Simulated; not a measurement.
# BrAu, r2SCAN: a self-consistent calculation at fixed positions

Program: an electronic-structure code (development build), plane waves with its own PAW datasets. The cell is a known structure type with other elements put in, at an estimated volume. It was generated, and needn't be a real material.

## Input

Lengths are in Å, energies in eV and positions fractional. Keys for the starting density, mixing and convergence are left out.

```yaml
crystal:
  lattice:
    - [3.724895, 0.0, 0.0]
    - [0.0, 3.724895, 0.0]
    - [0.0, 0.0, 3.724895]
  atoms:
    - { symbol: Br, position: [0.0, 0.0, 0.0] }
    - { symbol: Au, position: [0.5, 0.5, 0.5] }
kpoints:
  mp_grid: { grid: [5, 5, 5], shift: [0.5, 0.5, 0.5] }
magnetization:
  spin_polarized: false
scf:
  occupations: { method: fermi_dirac }
  lower_state_search: "off"
hamiltonian:
  pseudopotentials: { kind: paw }
  xc: r2scan
basis:
  ecutwfc: 500
```

## Result

- Free energy: -15955.4314 eV per cell, -7977.7157 eV per atom (its zero depends on the PAW datasets)
- Energy extrapolated to zero smearing: -15955.4290 eV per cell
- Valence electrons: 26
- k-points at the start of the run: 10
- Spin: not polarised

Electrons near each atom are the smooth valence density's integral over a sphere (radii in Å: Br 1.40, Au 1.40). The spheres may overlap, only waves up to 11 Å⁻¹ are summed, and the values aren't ionic charges.

| Atom | Electrons |
|---|---|
| Br 1 | 5.97 |
| Au 2 | 17.48 |

Long-wave Fourier components of the smooth valence density, as its integral over the cell times exp(-iG·r), in electrons:

| h k l | d, Å | Re | Im |
|---|---|---|---|
| 0 0 1 | 3.725 | -9.78 | 0.00 |
| 0 1 0 | 3.725 | -9.78 | 0.00 |
| 1 0 0 | 3.725 | -9.78 | 0.00 |
| 0 1 1 | 2.634 | 12.5 | 0.00 |
| 0 1 -1 | 2.634 | 12.5 | 0.00 |
| 1 0 1 | 2.634 | 12.5 | 0.00 |
| 1 0 -1 | 2.634 | 12.5 | 0.00 |
| 1 1 0 | 2.634 | 12.5 | 0.00 |
| 1 -1 0 | 2.634 | 12.5 | 0.00 |
| 1 1 1 | 2.151 | -7.02 | 0.00 |
| 1 1 -1 | 2.151 | -7.02 | 0.00 |
| 1 -1 1 | 2.151 | -7.02 | 0.00 |
| 1 -1 -1 | 2.151 | -7.02 | 0.00 |
| 0 0 2 | 1.862 | 6.80 | 0.00 |

This state isn't known to be the ground state.
